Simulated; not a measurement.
# TeRu3B2, PBE: a self-consistent calculation at fixed positions

Program: an electronic-structure code (development build), plane waves with its own PAW datasets. The cell is a known structure type with other elements put in, then strained and with its atoms displaced. It was generated, and needn't be a real material.

## Input

Lengths are in Å, energies in eV and positions fractional. Keys for the starting density, mixing and convergence are left out.

```yaml
crystal:
  lattice:
    - [5.657661, 0.052774, 0.019103]
    - [-2.783127, 4.849462, -0.023533]
    - [0.010464, -0.008843, 3.040329]
  atoms:
    - { symbol: Te, position: [0.975625, 0.986518, 0.996566] }
    - { symbol: Ru, position: [0.561051, 0.014127, 0.535998] }
    - { symbol: Ru, position: [0.4789, 0.566446, 0.419231] }
    - { symbol: Ru, position: [0.989751, 0.50198, 0.596658] }
    - { symbol: B, position: [0.33295, 0.654234, 0.947025] }
    - { symbol: B, position: [0.68925, 0.364623, 0.975641] }
kpoints:
  mp_grid: { grid: [4, 4, 6], shift: [0.5, 0.5, 0.5] }
magnetization:
  spin_polarized: false
scf:
  occupations: { method: fermi_dirac }
  lower_state_search: "off"
hamiltonian:
  pseudopotentials: { kind: paw }
  xc: pbe
basis:
  ecutwfc: 420
```

## Result

- Free energy: -24924.2974 eV per cell, -4154.0496 eV per atom (its zero depends on the PAW datasets)
- Energy extrapolated to zero smearing: -24924.2199 eV per cell
- Valence electrons: 70
- k-points at the start of the run: 48
- Spin: not polarised

Electrons near each atom are the smooth valence density's integral over a sphere (radii in Å: Te 1.40, Ru 1.40, B 1.15). The spheres may overlap, only waves up to 11 Å⁻¹ are summed, and the values aren't ionic charges.

| Atom | Electrons |
|---|---|
| Te 1 | 13.99 |
| Ru 2 | 15.46 |
| Ru 3 | 15.81 |
| Ru 4 | 15.60 |
| B 5 | 3.71 |
| B 6 | 3.10 |

Long-wave Fourier components of the smooth valence density, as its integral over the cell times exp(-iG·r), in electrons:

| h k l | d, Å | Re | Im |
|---|---|---|---|
| 1 0 0 | 4.933 | -1.44 | 6.06 |
| 0 1 0 | 4.875 | -2.11 | 5.54 |
| 1 -1 0 | 4.854 | -3.75 | 10.5 |
| 0 0 1 | 3.040 | -13.9 | 4.00 |
| 1 1 0 | 2.841 | 2.55 | 2.86 |
| 2 -1 0 | 2.828 | 2.09 | -11.2 |
| 1 -2 0 | 2.796 | 6.25 | -4.93 |
| 1 0 1 | 2.592 | 13.6 | 5.71 |
| 1 -1 1 | 2.587 | 17.2 | -15.2 |
| 0 1 -1 | 2.587 | 10.5 | -2.21 |
| 1 0 -1 | 2.585 | 16.4 | -8.20 |
| 0 1 1 | 2.573 | 13.6 | -0.94 |
| 1 -1 -1 | 2.566 | 13.6 | 4.93 |
| 2 0 0 | 2.467 | 27.1 | 0.26 |

This state isn't known to be the ground state.
